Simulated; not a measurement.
# Pt2Pb2, PBE: a self-consistent calculation at fixed positions

Program: an electronic-structure code (development build), plane waves with its own PAW datasets. The cell matches entry 1522617 of the Crystallography Open Database, at 0.984 times its volume per atom.

## Input

Lengths are in Å, energies in eV and positions fractional. Keys for the starting density, mixing and convergence are left out.

```yaml
crystal:
  lattice:
    - [4.22644, 0.0, 0.0]
    - [-2.11322, 3.660206, 0.0]
    - [0.0, 0.0, 5.425754]
  atoms:
    - { symbol: Pt, position: [0.3333, 0.6667, 0.25] }
    - { symbol: Pt, position: [0.6666, 0.3333, 0.75] }
    - { symbol: Pb, position: [0.0, 0.0, 0.0] }
    - { symbol: Pb, position: [0.0, 0.0, 0.5] }
kpoints:
  mp_grid: { grid: [5, 5, 4], shift: [0.0, 0.0, 0.5] }
magnetization:
  spin_polarized: false
scf:
  occupations: { method: fermi_dirac }
  lower_state_search: "off"
hamiltonian:
  pseudopotentials: { kind: paw }
  xc: pbe
basis:
  ecutwfc: 420
```

## Result

- Free energy: -48856.6764 eV per cell, -12214.1691 eV per atom (its zero depends on the PAW datasets)
- Energy extrapolated to zero smearing: -48856.6396 eV per cell
- Valence electrons: 64
- k-points at the start of the run: 18
- Spin: not polarised

Electrons near each atom are the smooth valence density's integral over a sphere (radii in Å: Pt 1.40, Pb 1.40). The spheres may overlap, only waves up to 11 Å⁻¹ are summed, and the values aren't ionic charges.

| Atom | Electrons |
|---|---|
| Pt 1 | 17.02 |
| Pt 2 | 17.02 |
| Pb 3 | 12.33 |
| Pb 4 | 12.33 |

Long-wave Fourier components of the smooth valence density, as its integral over the cell times exp(-iG·r), in electrons:

| h k l | d, Å | Re | Im |
|---|---|---|---|
| 0 1 0 | 3.660 | 5.09 | 0.00 |
| 1 0 0 | 3.660 | 5.09 | 0.00 |
| 1 -1 0 | 3.660 | 5.09 | 0.00 |
| 0 1 1 | 3.034 | 19.0 | 0.00 |
| 0 1 -1 | 3.034 | -19.0 | 0.00 |
| 1 0 1 | 3.034 | -19.0 | -0.01 |
| 1 0 -1 | 3.034 | 19.0 | 0.01 |
| 1 -1 1 | 3.034 | 19.0 | 0.01 |
| 1 -1 -1 | 3.034 | -19.0 | -0.01 |
| 0 0 2 | 2.713 | -6.34 | 0.00 |
| 0 1 2 | 2.179 | 17.2 | 0.00 |
| 0 1 -2 | 2.179 | 17.2 | 0.00 |
| 1 0 2 | 2.179 | 17.2 | 0.00 |
| 1 0 -2 | 2.179 | 17.2 | 0.00 |

This state isn't known to be the ground state.
